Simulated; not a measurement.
# Tb2O2I2, revPBE: a self-consistent calculation at fixed positions

Program: an electronic-structure code (development build), plane waves with its own PAW datasets. The cell is a known structure type with other elements put in, at an estimated volume. It was generated, and needn't be a real material.

## Input

Lengths are in Å, energies in eV and positions fractional. Keys for the starting density, mixing and convergence are left out.

```yaml
crystal:
  lattice:
    - [4.02891, 0.0, 0.0]
    - [0.0, 4.02891, 0.0]
    - [0.0, 0.0, 9.033987]
  atoms:
    - { symbol: Tb, position: [0.0, 0.5, 0.131] }
    - { symbol: Tb, position: [0.5, 0.0, 0.869] }
    - { symbol: O, position: [0.0, 0.0, 0.0] }
    - { symbol: O, position: [0.5, 0.5, 0.0] }
    - { symbol: I, position: [0.0, 0.5, 0.672] }
    - { symbol: I, position: [0.5, 0.0, 0.328] }
kpoints:
  mp_grid: { grid: [5, 5, 2], shift: [0.0, 0.0, 0.0] }
magnetization:
  spin_polarized: false
scf:
  occupations: { method: fermi_dirac }
  lower_state_search: "off"
hamiltonian:
  pseudopotentials: { kind: paw }
  xc: revpbe
basis:
  ecutwfc: 420
```

## Result

- Free energy: -36078.7780 eV per cell, -6013.1297 eV per atom (its zero depends on the PAW datasets)
- Energy extrapolated to zero smearing: -36077.9983 eV per cell
- Valence electrons: 84
- k-points at the start of the run: 12
- Spin: not polarised

Electrons near each atom are the smooth valence density's integral over a sphere (radii in Å: Tb 1.40, O 0.95, I 1.40). The spheres may overlap, only waves up to 11 Å⁻¹ are summed, and the values aren't ionic charges.

| Atom | Electrons |
|---|---|
| Tb 1 | 16.82 |
| Tb 2 | 16.82 |
| O 3 | 5.65 |
| O 4 | 5.65 |
| I 5 | 15.13 |
| I 6 | 15.13 |

Long-wave Fourier components of the smooth valence density, as its integral over the cell times exp(-iG·r), in electrons:

| h k l | d, Å | Re | Im |
|---|---|---|---|
| 0 0 1 | 9.034 | 20.8 | 0.00 |
| 0 0 2 | 4.517 | -6.11 | 0.00 |
| 0 1 1 | 3.680 | 0.00 | -1.50 |
| 0 1 -1 | 3.680 | 0.00 | 1.50 |
| 1 0 1 | 3.680 | 0.00 | 1.50 |
| 1 0 -1 | 3.680 | 0.00 | -1.50 |
| 0 0 3 | 3.011 | 10.9 | 0.00 |
| 0 1 2 | 3.007 | 0.00 | 40.1 |
| 0 1 -2 | 3.007 | 0.00 | -40.1 |
| 1 0 2 | 3.007 | 0.00 | -40.1 |
| 1 0 -2 | 3.007 | 0.00 | 40.1 |
| 1 1 0 | 2.849 | -32.8 | 0.00 |
| 1 -1 0 | 2.849 | -32.8 | 0.00 |
| 1 1 1 | 2.717 | 2.54 | 0.00 |

This state isn't known to be the ground state.
